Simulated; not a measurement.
# Cu3O6Ca6Br6, a composed functional +U: a self-consistent calculation at fixed positions

Program: an electronic-structure code (development build), plane waves with its own PAW datasets. The cell is a slab in vacuum. It was generated, and needn't be a real material.

## Input

Lengths are in Å, energies in eV and positions fractional. Keys for the starting density, mixing and convergence are left out.

```yaml
crystal:
  lattice:
    - [5.524249, 0.0, 0.0]
    - [0.126908, 8.892239, 0.0]
    - [0.0, 0.0, 24.28319468]
  atoms:
    - { symbol: Cu, position: [0.55144, 0.084791, 0.43947808], spin: 1.0 }
    - { symbol: Cu, position: [0.057118, 0.173264, 0.54286428], spin: 1.0 }
    - { symbol: Cu, position: [0.565295, 0.263066, 0.64996368], spin: 1.0 }
    - { symbol: O, position: [0.801581, 0.032365, 0.38491653], spin: 0.0 }
    - { symbol: O, position: [0.298942, 0.128136, 0.49099815], spin: 0.0 }
    - { symbol: O, position: [0.825971, 0.214388, 0.59709954], spin: 0.0 }
    - { symbol: O, position: [0.293273, 0.033924, 0.38670886], spin: 0.0 }
    - { symbol: O, position: [0.813134, 0.127626, 0.49176808], spin: 0.0 }
    - { symbol: O, position: [0.31907, 0.217105, 0.59748121], spin: 0.0 }
    - { symbol: Ca, position: [0.050109, 0.246136, 0.42090945], spin: 0.0 }
    - { symbol: Ca, position: [0.550857, 0.33953, 0.52502801], spin: 0.0 }
    - { symbol: Ca, position: [0.058358, 0.425488, 0.6328123], spin: 0.0 }
    - { symbol: Ca, position: [0.553399, 0.827768, 0.35003632], spin: 0.0 }
    - { symbol: Ca, position: [0.048091, 0.918499, 0.45796563], spin: 0.0 }
    - { symbol: Ca, position: [0.559507, 0.004051, 0.56289499], spin: 0.0 }
    - { symbol: Br, position: [0.036581, 0.684939, 0.36821273], spin: 0.0 }
    - { symbol: Br, position: [0.553201, 0.769662, 0.47536751], spin: 0.0 }
    - { symbol: Br, position: [0.067358, 0.856324, 0.58099429], spin: 0.0 }
    - { symbol: Br, position: [0.544003, 0.392969, 0.40056233], spin: 0.0 }
    - { symbol: Br, position: [0.052257, 0.47766, 0.50748507], spin: 0.0 }
    - { symbol: Br, position: [0.570412, 0.572175, 0.61390551], spin: 0.0 }
kpoints:
  mp_grid: { grid: [3, 2, 1], shift: [0.5, 0.5, 0.0] }
magnetization:
  spin_polarized: true
scf:
  occupations: { method: fermi_dirac }
hamiltonian:
  pseudopotentials: { kind: paw }
  xc: { exchange: b88, correlation: pbe }
  hubbard:
    projectors: all-electron-ortho-atomic
    sites: [{ species: Cu, l: d, u_eff: 5.65 }]
efield:
  axis: 3
  dipole_correction: true
basis:
  ecutwfc: 420
```

## Result

- Free energy: -51029.0947 eV per cell, -2429.9569 eV per atom (its zero depends on the PAW datasets)
- Energy extrapolated to zero smearing: -51029.0716 eV per cell
- Valence electrons: 195
- k-points at the start of the run: 3
- Spin: collinear
- Total spin moment of the cell: about 0.9 μB

Electrons near each atom are the smooth valence density's integral over a sphere (radii in Å: Cu 1.40, O 0.95, Ca 1.40, Br 1.40). The spheres may overlap, only waves up to 11 Å⁻¹ are summed, and the values aren't ionic charges. The spin moments are the program's own, from other spheres that don't overlap.

| Atom | Electrons | Spin moment, μB |
|---|---|---|
| Cu 1 | 19.16 | -0.14 |
| Cu 2 | 19.44 | 0.50 |
| Cu 3 | 18.67 | 0.01 |
| O 4 | 5.52 | 0.13 |
| O 5 | 5.71 | 0.01 |
| O 6 | 5.65 | 0.05 |
| O 7 | 5.52 | 0.12 |
| O 8 | 5.71 | 0.02 |
| O 9 | 5.64 | 0.06 |
| Ca 10 | 8.48 | 0.00 |
| Ca 11 | 8.49 | 0.00 |
| Ca 12 | 8.37 | 0.00 |
| Ca 13 | 8.33 | 0.00 |
| Ca 14 | 8.53 | 0.00 |
| Ca 15 | 8.45 | 0.00 |
| Br 16 | 6.10 | 0.00 |
| Br 17 | 6.13 | 0.00 |
| Br 18 | 6.12 | 0.00 |
| Br 19 | 6.11 | 0.00 |
| Br 20 | 6.14 | 0.00 |
| Br 21 | 6.08 | 0.01 |

Long-wave Fourier components of the smooth valence density, as its integral over the cell times exp(-iG·r), in electrons:

| h k l | d, Å | Re | Im |
|---|---|---|---|
| 0 0 1 | 24.283 | -163 | 7.02 |
| 0 0 2 | 12.142 | 85.6 | -7.71 |
| 0 1 0 | 8.892 | 38.8 | -59.8 |
| 0 1 1 | 8.350 | -11.0 | 34.1 |
| 0 1 -1 | 8.350 | -63.2 | 68.8 |
| 0 0 3 | 8.094 | -9.30 | 1.25 |
| 0 1 2 | 7.174 | -0.30 | -6.74 |
| 0 1 -2 | 7.174 | 63.5 | -55.6 |
| 0 0 4 | 6.071 | -29.6 | 6.94 |
| 0 1 3 | 5.986 | -7.02 | -8.67 |
| 0 1 -3 | 5.986 | -36.4 | 27.7 |
| 1 0 0 | 5.524 | -14.8 | 6.67 |
| 1 0 1 | 5.386 | 6.56 | -4.97 |
| 1 0 -1 | 5.386 | 8.95 | -1.90 |

This state isn't known to be the ground state.
